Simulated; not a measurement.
# Ce2TlO2, B3LYP5: a self-consistent calculation at fixed positions

Program: an electronic-structure code (development build), plane waves with its own PAW datasets. The cell is a known structure type with other elements put in, at an estimated volume. It was generated, and needn't be a real material.

## Input

Lengths are in Å, energies in eV and positions fractional. Keys for the starting density, mixing and convergence are left out.

```yaml
crystal:
  lattice:
    - [0.0, 4.013821, 0.0]
    - [4.013821, 0.0, 0.0]
    - [2.006911, 2.006911, -6.833645]
  atoms:
    - { symbol: Ce, position: [0.344, 0.344, 0.312] }
    - { symbol: Ce, position: [0.656, 0.656, 0.688] }
    - { symbol: Tl, position: [0.0, 0.0, 0.0] }
    - { symbol: O, position: [0.25, 0.75, 0.5] }
    - { symbol: O, position: [0.75, 0.25, 0.5] }
kpoints:
  mp_grid: { grid: [3, 3, 2], shift: [0, 0, 0] }
magnetization:
  spin_polarized: false
scf:
  occupations: { method: fermi_dirac, width: 0.0314 }
hamiltonian:
  pseudopotentials: { kind: paw }
  xc: b3lyp5
basis:
  ecutwfc: 420
```

## Result

The hybrid ran on the mesh above. Its free energy and density were then corrected to a 5×5×3 mesh, by adding the change that a BLYP run showed between the two meshes.

- Free energy: -25760.8636 eV per cell, -5152.1727 eV per atom (its zero depends on the PAW datasets)
- Valence electrons: 49
- k-points at the start of the run: 8
- Spin: not polarised

Electrons near each atom are the smooth valence density's integral over a sphere (radii in Å: Ce 1.40, Tl 1.40, O 0.95). The spheres may overlap, only waves up to 11 Å⁻¹ are summed, and the values aren't ionic charges.

| Atom | Electrons |
|---|---|
| Ce 1 | 9.21 |
| Ce 2 | 9.21 |
| Tl 3 | 11.38 |
| O 4 | 5.73 |
| O 5 | 5.73 |

Long-wave Fourier components of the smooth valence density, as its integral over the cell times exp(-iG·r), in electrons:

| h k l | d, Å | Re | Im |
|---|---|---|---|
| 0 0 1 | 6.834 | -7.35 | 0.00 |
| 0 1 0 | 3.851 | 1.70 | 0.00 |
| 0 1 1 | 3.851 | 1.70 | 0.00 |
| 1 0 0 | 3.851 | 1.70 | 0.00 |
| 1 0 1 | 3.851 | 1.70 | 0.00 |
| 0 0 2 | 3.417 | 9.87 | 0.00 |
| 0 1 2 | 3.012 | 15.8 | 0.00 |
| 0 1 -1 | 3.012 | 15.8 | 0.00 |
| 1 0 2 | 3.012 | 15.8 | 0.00 |
| 1 0 -1 | 3.012 | 15.8 | 0.00 |
| 1 -1 0 | 2.838 | 5.80 | 0.00 |
| 1 1 1 | 2.838 | 5.80 | 0.00 |
| 1 1 2 | 2.621 | 11.4 | 0.00 |
| 1 -1 1 | 2.621 | 11.4 | 0.00 |

A later search on this cell and these settings reached a lower state, so the state above isn't the ground state.
